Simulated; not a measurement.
# K6Os3Cl18, RPBE: a self-consistent calculation at fixed positions

Program: an electronic-structure code (development build), plane waves with its own PAW datasets. The cell is a slab in vacuum. It was generated, and needn't be a real material.

## Input

Lengths are in Å, energies in eV and positions fractional. Keys for the starting density, mixing and convergence are left out.

```yaml
crystal:
  lattice:
    - [6.76144, 0.0, 0.0]
    - [3.41241, 5.884769, 0.0]
    - [0.0, 0.0, 26.206193]
  atoms:
    - { symbol: K, position: [0.48611, 0.474402, 0.165006] }
    - { symbol: K, position: [0.828256, 0.828973, 0.369071] }
    - { symbol: K, position: [0.135133, 0.191598, 0.576371] }
    - { symbol: K, position: [0.806764, 0.851811, 0.054649] }
    - { symbol: K, position: [0.155999, 0.167995, 0.266756] }
    - { symbol: K, position: [0.479213, 0.496957, 0.485345] }
    - { symbol: Os, position: [0.219525, 0.143457, 0.10475] }
    - { symbol: Os, position: [0.520365, 0.495007, 0.304412] }
    - { symbol: Os, position: [0.832391, 0.819068, 0.522935] }
    - { symbol: Cl, position: [0.498193, 0.013047, 0.162833] }
    - { symbol: Cl, position: [0.796969, 0.357682, 0.381786] }
    - { symbol: Cl, position: [0.13392, 0.691073, 0.5758] }
    - { symbol: Cl, position: [0.321429, 0.325934, 0.059649] }
    - { symbol: Cl, position: [0.655465, 0.633901, 0.262467] }
    - { symbol: Cl, position: [0.973555, 0.001883, 0.491687] }
    - { symbol: Cl, position: [0.822296, 0.304983, 0.05074] }
    - { symbol: Cl, position: [0.178512, 0.654079, 0.273186] }
    - { symbol: Cl, position: [0.475964, 0.987567, 0.47716] }
    - { symbol: Cl, position: [0.027203, 0.982064, 0.162457] }
    - { symbol: Cl, position: [0.32625, 0.36132, 0.365766] }
    - { symbol: Cl, position: [0.709255, 0.617919, 0.573545] }
    - { symbol: Cl, position: [0.039879, 0.489714, 0.151262] }
    - { symbol: Cl, position: [0.326123, 0.819894, 0.368008] }
    - { symbol: Cl, position: [0.636576, 0.172373, 0.580802] }
    - { symbol: Cl, position: [0.327967, 0.864591, 0.054968] }
    - { symbol: Cl, position: [0.637912, 0.221332, 0.265356] }
    - { symbol: Cl, position: [0.046886, 0.485527, 0.4832] }
kpoints:
  mp_grid: { grid: [3, 3, 1], shift: [0.0, 0.5, 0.0] }
magnetization:
  spin_polarized: false
scf:
  occupations: { method: fermi_dirac, width: 0.0194 }
  lower_state_search: "off"
hamiltonian:
  pseudopotentials: { kind: paw }
  xc: rpbe
basis:
  ecutwfc: 420
```

## Result

- Free energy: -62964.9229 eV per cell, -2332.0342 eV per atom (its zero depends on the PAW datasets)
- Energy extrapolated to zero smearing: -62964.8930 eV per cell
- Valence electrons: 228
- k-points at the start of the run: 5
- Spin: not polarised

Electrons near each atom are the smooth valence density's integral over a sphere (radii in Å: K 1.40, Os 1.40, Cl 1.28). The spheres may overlap, only waves up to 11 Å⁻¹ are summed, and the values aren't ionic charges.

| Atom | Electrons |
|---|---|
| K 1 | 7.84 |
| K 2 | 7.80 |
| K 3 | 7.84 |
| K 4 | 7.80 |
| K 5 | 7.81 |
| K 6 | 7.84 |
| Os 7 | 15.28 |
| Os 8 | 15.95 |
| Os 9 | 15.18 |
| Cl 10 | 6.34 |
| Cl 11 | 6.18 |
| Cl 12 | 6.35 |
| Cl 13 | 6.52 |
| Cl 14 | 6.76 |
| Cl 15 | 6.51 |
| Cl 16 | 6.17 |
| Cl 17 | 6.41 |
| Cl 18 | 6.24 |
| Cl 19 | 6.22 |
| Cl 20 | 6.25 |
| Cl 21 | 6.30 |
| Cl 22 | 6.29 |
| Cl 23 | 6.24 |
| Cl 24 | 6.20 |
| Cl 25 | 6.45 |
| Cl 26 | 6.87 |
| Cl 27 | 6.35 |

Long-wave Fourier components of the smooth valence density, as the integral over the cell of the density times exp(-iG·r), in electrons:

| h k l | d, Å | Re | Im |
|---|---|---|---|
| 0 0 1 | 26.206 | -44.2 | -97.8 |
| 0 0 2 | 13.103 | 31.7 | -37.2 |
| 0 0 3 | 8.735 | -20.2 | 0.89 |
| 0 0 4 | 6.551 | 3.43 | -60.9 |
| 0 1 0 | 5.885 | -4.01 | -3.96 |
| 1 1 0 | 5.877 | -0.23 | 3.77 |
| 1 0 0 | 5.849 | -4.96 | -4.06 |
| 0 1 1 | 5.742 | 2.49 | -8.93 |
| 0 1 -1 | 5.742 | 21.1 | -31.8 |
| 1 1 1 | 5.734 | -12.3 | -29.2 |
| 1 1 -1 | 5.734 | 0.67 | -6.58 |
| 1 0 1 | 5.709 | -14.3 | -4.42 |
| 1 0 -1 | 5.709 | 10.3 | -37.4 |
| 0 1 2 | 5.368 | 7.48 | -9.95 |

This state isn't known to be the ground state.
